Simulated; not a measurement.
# LaSb, r2SCAN: a self-consistent calculation at fixed positions

Program: an electronic-structure code (development build), plane waves with its own PAW datasets. The cell is a known structure type with other elements put in, at an estimated volume. It was generated, and needn't be a real material.

## Input

Lengths are in Å, energies in eV and positions fractional. Keys for the starting density, mixing and convergence are left out.

```yaml
crystal:
  lattice:
    - [0.0, 3.2317, 3.2317]
    - [3.2317, 0.0, 3.2317]
    - [3.2317, 3.2317, 0.0]
  atoms:
    - { symbol: La, position: [0.0, 0.0, 0.0] }
    - { symbol: Sb, position: [0.5, 0.5, 0.5] }
kpoints:
  mp_grid: { grid: [5, 5, 5], shift: [0.0, 0.0, 0.0] }
magnetization:
  spin_polarized: false
scf:
  occupations: { method: methfessel_paxton, width: 0.1132 }
  lower_state_search: "off"
hamiltonian:
  pseudopotentials: { kind: paw }
  xc: r2scan
basis:
  ecutwfc: 500
```

## Result

- Free energy: -12766.8252 eV per cell, -6383.4126 eV per atom (its zero depends on the PAW datasets)
- Energy extrapolated to zero smearing: -12766.8249 eV per cell
- Valence electrons: 26
- k-points at the start of the run: 10
- Spin: not polarised

Electrons near each atom are the smooth valence density's integral over a sphere (radii in Å: La 1.40, Sb 1.40). The spheres may overlap, only waves up to 11 Å⁻¹ are summed, and the values aren't ionic charges.

| Atom | Electrons |
|---|---|
| La 1 | 8.16 |
| Sb 2 | 13.32 |

Long-wave Fourier components of the smooth valence density, as its integral over the cell times exp(-iG·r), in electrons:

| h k l | d, Å | Re | Im |
|---|---|---|---|
| 0 0 1 | 3.732 | -5.12 | 0.00 |
| 0 1 0 | 3.732 | -5.12 | 0.00 |
| 1 0 0 | 3.732 | -5.12 | 0.00 |
| 1 1 1 | 3.732 | -5.12 | 0.00 |
| 0 1 1 | 3.232 | 13.9 | 0.00 |
| 1 0 1 | 3.232 | 13.9 | 0.00 |
| 1 1 0 | 3.232 | 13.9 | 0.00 |
| 0 1 -1 | 2.285 | 8.97 | 0.00 |
| 1 0 -1 | 2.285 | 8.97 | 0.00 |
| 1 1 2 | 2.285 | 8.97 | 0.00 |
| 1 2 1 | 2.285 | 8.97 | 0.00 |
| 1 -1 0 | 2.285 | 8.97 | 0.00 |
| 2 1 1 | 2.285 | 8.97 | 0.00 |
| 0 1 2 | 1.949 | -4.27 | 0.00 |

This state isn't known to be the ground state.
